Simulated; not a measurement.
# Se4I4As4, a composed functional: a self-consistent calculation at fixed positions

Program: an electronic-structure code (development build), plane waves with its own PAW datasets. The cell is strained, with displaced atoms. It was generated, and needn't be a real material.

## Input

Lengths are in Å, energies in eV and positions fractional. Keys for the starting density, mixing and convergence are left out.

```yaml
crystal:
  lattice:
    - [9.11619, -0.055671, 0.187304]
    - [-0.026384, 4.211858, 0.000306]
    - [-0.473763, 0.004868, 9.500376]
  atoms:
    - { symbol: Se, position: [0.083397, 0.070503, 0.14924] }
    - { symbol: Se, position: [0.415226, 0.47212, 0.308063] }
    - { symbol: Se, position: [0.893919, 0.987085, 0.835313] }
    - { symbol: Se, position: [0.581626, 0.492689, 0.689171] }
    - { symbol: I, position: [0.29514, 0.437826, 0.920243] }
    - { symbol: I, position: [0.231901, 0.984252, 0.585992] }
    - { symbol: I, position: [0.703281, 0.549942, 0.080153] }
    - { symbol: I, position: [0.786807, 0.944618, 0.416935] }
    - { symbol: As, position: [0.347318, 0.180639, 0.147824] }
    - { symbol: As, position: [0.134982, 0.602717, 0.363492] }
    - { symbol: As, position: [0.643692, 0.858487, 0.875726] }
    - { symbol: As, position: [0.880881, 0.416025, 0.655779] }
kpoints:
  mp_grid: { grid: [2, 4, 2], shift: [0.0, 0.0, 0.5] }
magnetization:
  spin_polarized: false
scf:
  occupations: { method: fermi_dirac }
  lower_state_search: "off"
hamiltonian:
  pseudopotentials: { kind: paw }
  xc: { exchange: { rpbe: 0.27, b88: 0.73 }, correlation: lyp }
basis:
  ecutwfc: 420
```

## Result

- Free energy: -71483.5839 eV per cell, -5956.9653 eV per atom (its zero depends on the PAW datasets)
- Energy extrapolated to zero smearing: -71483.5727 eV per cell
- Valence electrons: 192
- k-points at the start of the run: 8
- Spin: not polarised

Electrons near each atom are the smooth valence density's integral over a sphere (radii in Å: Se 1.40, I 1.40, As 1.40). The spheres may overlap, only waves up to 11 Å⁻¹ are summed, and the values aren't ionic charges.

| Atom | Electrons |
|---|---|
| Se 1 | 14.86 |
| Se 2 | 15.31 |
| Se 3 | 15.01 |
| Se 4 | 14.89 |
| I 5 | 15.17 |
| I 6 | 15.06 |
| I 7 | 15.20 |
| I 8 | 15.03 |
| As 9 | 14.52 |
| As 10 | 13.58 |
| As 11 | 14.16 |
| As 12 | 13.63 |

Long-wave Fourier components of the smooth valence density, as its integral over the cell times exp(-iG·r), in electrons:

| h k l | d, Å | Re | Im |
|---|---|---|---|
| 0 0 1 | 9.508 | 7.50 | 0.59 |
| 1 0 0 | 9.114 | -2.06 | -0.31 |
| 1 0 -1 | 6.678 | 18.6 | 2.06 |
| 1 0 1 | 6.485 | -41.2 | 3.20 |
| 0 0 2 | 4.754 | -12.3 | -0.36 |
| 2 0 0 | 4.557 | -31.4 | 4.03 |
| 1 0 -2 | 4.267 | 12.1 | 0.82 |
| 0 1 0 | 4.212 | -7.26 | -2.99 |
| 1 0 2 | 4.165 | -4.17 | -1.38 |
| 2 0 -1 | 4.157 | 1.39 | -3.33 |
| 2 0 1 | 4.063 | -4.14 | -2.95 |
| 0 1 1 | 3.852 | -4.54 | -6.13 |
| 0 1 -1 | 3.850 | 7.03 | -10.3 |
| 1 -1 0 | 3.841 | 51.9 | 2.15 |

This state isn't known to be the ground state.
